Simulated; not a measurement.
# Zn13Fe, PBE: a self-consistent calculation at fixed positions

Program: an electronic-structure code (development build), plane waves with its own PAW datasets. The cell matches entry 2010723 of the Crystallography Open Database, at 0.991 times its volume per atom.

## Input

Lengths are in Å, energies in eV and positions fractional. Keys for the starting density, mixing and convergence are left out.

```yaml
crystal:
  lattice:
    - [3.621132, 3.787643, 4.021562]
    - [3.621132, -3.787643, 4.021562]
    - [3.055847, 0.0, -4.021562]
  atoms:
    - { symbol: Zn, position: [0.0, 0.0, 0.0] }
    - { symbol: Fe, position: [0.0, 0.0, 0.5] }
    - { symbol: Zn, position: [0.61406, 0.61406, 0.93392] }
    - { symbol: Zn, position: [0.38594, 0.38594, 0.06608] }
    - { symbol: Zn, position: [0.22002, 0.22002, 0.37074] }
    - { symbol: Zn, position: [0.77998, 0.77998, 0.62926] }
    - { symbol: Zn, position: [0.37112, 0.78158, 0.3187] }
    - { symbol: Zn, position: [0.21842, 0.62888, 0.6813] }
    - { symbol: Zn, position: [0.62888, 0.21842, 0.6813] }
    - { symbol: Zn, position: [0.78158, 0.37112, 0.3187] }
    - { symbol: Zn, position: [0.3544, 0.9965, 0.8023] }
    - { symbol: Zn, position: [0.0035, 0.6456, 0.1977] }
    - { symbol: Zn, position: [0.6456, 0.0035, 0.1977] }
    - { symbol: Zn, position: [0.9965, 0.3544, 0.8023] }
kpoints:
  mp_grid: { grid: [3, 3, 4], shift: [0.5, 0.5, 0.0] }
magnetization:
  spin_polarized: false
scf:
  occupations: { method: fermi_dirac }
  lower_state_search: "off"
hamiltonian:
  pseudopotentials: { kind: paw }
  xc: pbe
basis:
  ecutwfc: 420
```

## Result

- Free energy: -47628.3689 eV per cell, -3402.0264 eV per atom (its zero depends on the PAW datasets)
- Energy extrapolated to zero smearing: -47628.3133 eV per cell
- Valence electrons: 172
- k-points at the start of the run: 14
- Spin: not polarised

Electrons near each atom are the smooth valence density's integral over a sphere (radii in Å: Zn 1.40, Fe 1.40). The spheres may overlap, only waves up to 11 Å⁻¹ are summed, and the values aren't ionic charges.

| Atom | Electrons |
|---|---|
| Zn 1 | 11.48 |
| Fe 2 | 15.96 |
| Zn 3 | 11.45 |
| Zn 4 | 11.45 |
| Zn 5 | 11.34 |
| Zn 6 | 11.34 |
| Zn 7 | 11.33 |
| Zn 8 | 11.33 |
| Zn 9 | 11.33 |
| Zn 10 | 11.33 |
| Zn 11 | 11.43 |
| Zn 12 | 11.43 |
| Zn 13 | 11.43 |
| Zn 14 | 11.43 |

Long-wave Fourier components of the smooth valence density, as its integral over the cell times exp(-iG·r), in electrons:

| h k l | d, Å | Re | Im |
|---|---|---|---|
| 0 1 0 | 6.170 | 11.1 | 0.00 |
| 1 0 0 | 6.170 | 11.1 | 0.00 |
| 1 1 0 | 5.316 | 7.39 | 0.00 |
| 0 0 1 | 4.962 | -3.00 | 0.00 |
| 0 1 -1 | 4.089 | -12.8 | 0.00 |
| 1 0 -1 | 4.089 | -12.8 | 0.00 |
| 1 1 -1 | 4.022 | -8.75 | 0.00 |
| 1 -1 0 | 3.788 | 4.53 | 0.00 |
| 1 0 1 | 3.677 | -12.8 | 0.00 |
| 0 1 1 | 3.677 | -12.8 | 0.00 |
| 1 1 1 | 3.330 | -2.00 | 0.00 |
| 1 2 0 | 3.210 | 4.77 | 0.00 |
| 2 1 0 | 3.210 | 4.77 | 0.00 |
| 0 2 0 | 3.085 | 2.80 | 0.00 |

This state isn't known to be the ground state.
